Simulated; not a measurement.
# Fe6Sb8, PBE: a self-consistent calculation at fixed positions

Program: an electronic-structure code (development build), plane waves with its own PAW datasets. The cell is a known structure type with other elements put in, at an estimated volume. It was generated, and needn't be a real material.

## Input

Lengths are in Å, energies in eV and positions fractional. Keys for the starting density, mixing and convergence are left out.

```yaml
crystal:
  lattice:
    - [0.0, 3.621286, 0.0]
    - [7.324704, -1.810643, 0.0]
    - [1.798806, 0.0, -9.685648]
  atoms:
    - { symbol: Fe, position: [0.06945, 0.1389, 0.73377] }
    - { symbol: Fe, position: [0.93055, 0.8611, 0.26623] }
    - { symbol: Sb, position: [0.0, 0.0, 0.0] }
    - { symbol: Fe, position: [0.82122, 0.64244, 0.65173] }
    - { symbol: Fe, position: [0.17878, 0.35756, 0.34827] }
    - { symbol: Sb, position: [0.0, 0.0, 0.5] }
    - { symbol: Sb, position: [0.4382, 0.8764, 0.72691] }
    - { symbol: Sb, position: [0.5618, 0.1236, 0.27309] }
    - { symbol: Sb, position: [0.22512, 0.45024, 0.82253] }
    - { symbol: Sb, position: [0.77488, 0.54976, 0.17747] }
    - { symbol: Fe, position: [0.35916, 0.71832, 0.98957] }
    - { symbol: Fe, position: [0.64084, 0.28168, 0.01043] }
    - { symbol: Sb, position: [0.65796, 0.31592, 0.5556] }
    - { symbol: Sb, position: [0.34204, 0.68408, 0.4444] }
kpoints:
  mp_grid: { grid: [5, 3, 2], shift: [0.5, 0.5, 0.5] }
magnetization:
  spin_polarized: false
scf:
  occupations: { method: cold, width: 0.0307 }
  lower_state_search: "off"
hamiltonian:
  pseudopotentials: { kind: paw }
  xc: pbe
basis:
  ecutwfc: 420
```

## Result

- Free energy: -78749.9860 eV per cell, -5624.9990 eV per atom (its zero depends on the PAW datasets)
- Energy extrapolated to zero smearing: -78749.9873 eV per cell
- Valence electrons: 216
- k-points at the start of the run: 15
- Spin: not polarised

Electrons near each atom are the smooth valence density's integral over a sphere (radii in Å: Fe 1.40, Sb 1.40). The spheres may overlap, only waves up to 11 Å⁻¹ are summed, and the values aren't ionic charges.

| Atom | Electrons |
|---|---|
| Fe 1 | 15.86 |
| Fe 2 | 15.86 |
| Sb 3 | 13.16 |
| Fe 4 | 15.85 |
| Fe 5 | 15.85 |
| Sb 6 | 13.38 |
| Sb 7 | 13.30 |
| Sb 8 | 13.30 |
| Sb 9 | 13.21 |
| Sb 10 | 13.21 |
| Fe 11 | 15.51 |
| Fe 12 | 15.51 |
| Sb 13 | 13.22 |
| Sb 14 | 13.22 |

Long-wave Fourier components of the smooth valence density, as its integral over the cell times exp(-iG·r), in electrons:

| h k l | d, Å | Re | Im |
|---|---|---|---|
| 0 0 1 | 9.686 | -8.32 | 0.00 |
| 0 1 0 | 7.202 | 4.17 | 0.00 |
| 0 1 1 | 6.362 | -1.61 | 0.00 |
| 0 1 -1 | 5.332 | 0.16 | 0.00 |
| 0 0 2 | 4.843 | -4.29 | 0.00 |
| 0 1 2 | 4.409 | 5.60 | 0.00 |
| 0 1 -2 | 3.717 | -12.1 | 0.00 |
| 0 2 0 | 3.601 | -9.63 | 0.00 |
| 0 2 1 | 3.596 | 10.1 | 0.00 |
| 1 0 0 | 3.512 | 11.3 | 0.00 |
| 1 -1 0 | 3.512 | 11.3 | 0.00 |
| 1 0 1 | 3.350 | 2.38 | 0.00 |
| 1 -1 -1 | 3.350 | 2.38 | 0.00 |
| 1 0 -1 | 3.256 | -22.0 | 0.00 |

This state isn't known to be the ground state.
